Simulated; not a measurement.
# Zn6As4, a composed functional: a self-consistent calculation at fixed positions

Program: an electronic-structure code (development build), plane waves with its own PAW datasets. The cell matches entry 1010125 of the Crystallography Open Database, at 1.028 times its volume per atom.

## Input

Lengths are in Å, energies in eV and positions fractional. Keys for the starting density, mixing and convergence are left out.

```yaml
crystal:
  lattice:
    - [5.86419, 0.0, 0.0]
    - [0.0, 5.86419, 0.0]
    - [0.0, 0.0, 5.86419]
  atoms:
    - { symbol: Zn, position: [0.0, 0.5, 0.5] }
    - { symbol: Zn, position: [0.0, 0.5, 0.0] }
    - { symbol: Zn, position: [0.5, 0.0, 0.5] }
    - { symbol: Zn, position: [0.0, 0.0, 0.5] }
    - { symbol: Zn, position: [0.5, 0.0, 0.0] }
    - { symbol: Zn, position: [0.5, 0.5, 0.0] }
    - { symbol: As, position: [0.25, 0.25, 0.25] }
    - { symbol: As, position: [0.25, 0.75, 0.75] }
    - { symbol: As, position: [0.75, 0.75, 0.25] }
    - { symbol: As, position: [0.75, 0.25, 0.75] }
kpoints:
  mp_grid: { grid: [3, 3, 3], shift: [0.5, 0.5, 0.5] }
magnetization:
  spin_polarized: false
scf:
  occupations: { method: fermi_dirac }
  lower_state_search: "off"
hamiltonian:
  pseudopotentials: { kind: paw }
  xc: { exchange: r2scan, correlation: pbe }
basis:
  ecutwfc: 500
```

## Result

- Free energy: -39407.1076 eV per cell, -3940.7108 eV per atom (its zero depends on the PAW datasets)
- Energy extrapolated to zero smearing: -39407.0806 eV per cell
- Valence electrons: 132
- k-points at the start of the run: 4
- Spin: not polarised

Electrons near each atom are the smooth valence density's integral over a sphere (radii in Å: Zn 1.40, As 1.40). The spheres may overlap, only waves up to 11 Å⁻¹ are summed, and the values aren't ionic charges.

| Atom | Electrons |
|---|---|
| Zn 1 | 11.27 |
| Zn 2 | 11.27 |
| Zn 3 | 11.27 |
| Zn 4 | 11.27 |
| Zn 5 | 11.27 |
| Zn 6 | 11.27 |
| As 7 | 14.38 |
| As 8 | 14.38 |
| As 9 | 14.38 |
| As 10 | 14.38 |

Long-wave Fourier components of the smooth valence density, as its integral over the cell times exp(-iG·r), in electrons:

| h k l | d, Å | Re | Im |
|---|---|---|---|
| 0 1 1 | 4.147 | -19.2 | 0.00 |
| 0 1 -1 | 4.147 | -19.2 | 0.00 |
| 1 0 1 | 4.147 | -19.2 | 0.00 |
| 1 0 -1 | 4.147 | -19.2 | 0.00 |
| 1 1 0 | 4.147 | -19.2 | 0.00 |
| 1 -1 0 | 4.147 | -19.2 | 0.00 |
| 1 1 1 | 3.386 | 0.00 | 43.5 |
| 1 1 -1 | 3.386 | 0.00 | -43.5 |
| 1 -1 1 | 3.386 | 0.00 | -43.5 |
| 1 -1 -1 | 3.386 | 0.00 | 43.5 |
| 0 0 2 | 2.932 | 10.1 | 0.00 |
| 0 2 0 | 2.932 | 10.1 | 0.00 |
| 2 0 0 | 2.932 | 10.1 | 0.00 |
| 1 1 2 | 2.394 | -14.7 | 0.00 |

This state isn't known to be the ground state.
